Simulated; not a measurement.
# TbO2, LDA +U with spin-orbit coupling: a self-consistent calculation at fixed positions

Program: an electronic-structure code (development build), plane waves with its own PAW datasets. The cell is a known structure type with other elements put in, at an estimated volume. It was generated, and needn't be a real material.

## Input

Lengths are in Å, energies in eV and positions fractional. Keys for the starting density, mixing and convergence are left out.

```yaml
crystal:
  lattice:
    - [0.0, 2.53827982, 2.53827982]
    - [2.53827982, 0.0, 2.53827982]
    - [2.53827982, 2.53827982, 0.0]
  atoms:
    - { symbol: Tb, position: [0.0, 0.0, 0.0] }
    - { symbol: O, position: [0.25, 0.25, 0.25] }
    - { symbol: O, position: [0.75, 0.75, 0.75] }
kpoints:
  mp_grid: { grid: [6, 6, 6], shift: [0.0, 0.0, 0.0] }
magnetization:
  noncollinear: true
  spin_orbit: true
scf:
  occupations: { method: fermi_dirac, width: 0.0155 }
hamiltonian:
  pseudopotentials: { kind: paw_fr }
  xc: lda
  hubbard:
    projectors: all-electron-ortho-atomic
    sites: [{ species: Tb, l: f, u_eff: 6.61 }]
basis:
  ecutwfc: 420
```

## Result

- Free energy: -10852.2108 eV per cell, -3617.4036 eV per atom (its zero depends on the PAW datasets)
- Energy extrapolated to zero smearing: -10852.2085 eV per cell
- Valence electrons: 31
- k-points at the start of the run: 112 (the crystal's symmetry wasn't imposed)
- Spin: spinor wavefunctions, with every site's spin moment under 0.01 μB

Electrons near each atom are the smooth valence density's integral over a sphere (radii in Å: Tb 1.40, O 0.95). The spheres may overlap, only waves up to 11 Å⁻¹ are summed, and the values aren't ionic charges.

| Atom | Electrons |
|---|---|
| Tb 1 | 17.37 |
| O 2 | 5.71 |
| O 3 | 5.71 |

Eigenvalues of the Hubbard occupation matrices (spin and orbital together):

- Tb 1 4f: 0.01 0.01 0.02 0.02 0.04 0.04 0.97 0.97 0.99 0.99 0.99 0.99 1.00 1.00

Long-wave Fourier components of the smooth valence density, as its integral over the cell times exp(-iG·r), in electrons:

| h k l | d, Å | Re | Im |
|---|---|---|---|
| 0 0 1 | 2.931 | 11.4 | 0.00 |
| 0 1 0 | 2.931 | 11.4 | 0.00 |
| 1 0 0 | 2.931 | 11.4 | 0.00 |
| 1 1 1 | 2.931 | 11.4 | 0.00 |
| 0 1 1 | 2.538 | 2.07 | 0.00 |
| 1 0 1 | 2.538 | 2.07 | 0.00 |
| 1 1 0 | 2.538 | 2.07 | 0.00 |
| 1 2 1 | 1.795 | 11.6 | 0.00 |
| 2 1 1 | 1.795 | 11.6 | 0.00 |
| 0 1 -1 | 1.795 | 11.5 | 0.00 |
| 1 0 -1 | 1.795 | 11.5 | 0.00 |
| 1 1 2 | 1.795 | 11.6 | 0.00 |
| 1 -1 0 | 1.795 | 11.5 | 0.00 |
| 0 1 2 | 1.531 | 4.76 | 0.00 |

A later search on this cell and these settings reached a lower state, so the state above isn't the ground state. An open f shell has many self-consistent states, and a run often ends in a higher one.
